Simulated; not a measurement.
# Au3IS2, LDA +U: a self-consistent calculation at fixed positions

Program: an electronic-structure code (development build), plane waves with its own PAW datasets. The cell is a known structure type with other elements put in, at an estimated volume. It was generated, and needn't be a real material.

## Input

Lengths are in Å, energies in eV and positions fractional. Keys for the starting density, mixing and convergence are left out.

```yaml
crystal:
  lattice:
    - [6.015852, 0.0, 0.0]
    - [-3.007926, 5.209883, 0.0]
    - [0.0, 0.0, 5.141821]
  atoms:
    - { symbol: Au, position: [0.5, 0.0, 0.0] }
    - { symbol: Au, position: [0.0, 0.5, 0.0] }
    - { symbol: Au, position: [0.5, 0.5, 0.0] }
    - { symbol: I, position: [0.0, 0.0, 0.5] }
    - { symbol: S, position: [0.6667, 0.3333, 0.325] }
    - { symbol: S, position: [0.3333, 0.6667, 0.675] }
kpoints:
  mp_grid: { grid: [4, 4, 4], shift: [0.0, 0.0, 0.0] }
magnetization:
  spin_polarized: false
scf:
  occupations: { method: fermi_dirac }
  lower_state_search: "off"
hamiltonian:
  pseudopotentials: { kind: paw }
  xc: lda
  hubbard:
    projectors: all-electron-ortho-atomic
    sites: [{ species: I, l: p, u_eff: 1.22 }]
basis:
  ecutwfc: 420
```

## Result

- Free energy: -47687.4898 eV per cell, -7947.9150 eV per atom (its zero depends on the PAW datasets)
- Energy extrapolated to zero smearing: -47687.3961 eV per cell
- Valence electrons: 86
- k-points at the start of the run: 24
- Spin: not polarised

Electrons near each atom are the smooth valence density's integral over a sphere (radii in Å: Au 1.40, I 1.40, S 1.32). The spheres may overlap, only waves up to 11 Å⁻¹ are summed, and the values aren't ionic charges.

| Atom | Electrons |
|---|---|
| Au 1 | 17.76 |
| Au 2 | 17.76 |
| Au 3 | 17.76 |
| I 4 | 14.95 |
| S 5 | 5.25 |
| S 6 | 5.25 |

Eigenvalues of the Hubbard occupation matrices (for one spin):

- I 4 5p: 0.84 0.84 0.94

Long-wave Fourier components of the smooth valence density, as its integral over the cell times exp(-iG·r), in electrons:

| h k l | d, Å | Re | Im |
|---|---|---|---|
| 0 1 0 | 5.210 | -6.35 | 0.00 |
| 1 0 0 | 5.210 | -6.35 | 0.00 |
| 1 -1 0 | 5.210 | -6.35 | 0.00 |
| 0 0 1 | 5.142 | 29.6 | 0.00 |
| 0 1 1 | 3.660 | -28.8 | 0.00 |
| 0 1 -1 | 3.660 | -18.5 | 0.00 |
| 1 0 1 | 3.660 | -18.5 | 0.00 |
| 1 0 -1 | 3.660 | -28.8 | 0.00 |
| 1 -1 1 | 3.660 | -28.8 | 0.00 |
| 1 -1 -1 | 3.660 | -18.5 | 0.00 |
| 1 1 0 | 3.008 | 3.47 | 0.00 |
| 1 -2 0 | 3.008 | 3.47 | 0.00 |
| 2 -1 0 | 3.008 | 3.47 | 0.00 |
| 0 2 0 | 2.605 | 37.4 | 0.00 |

This state isn't known to be the ground state.
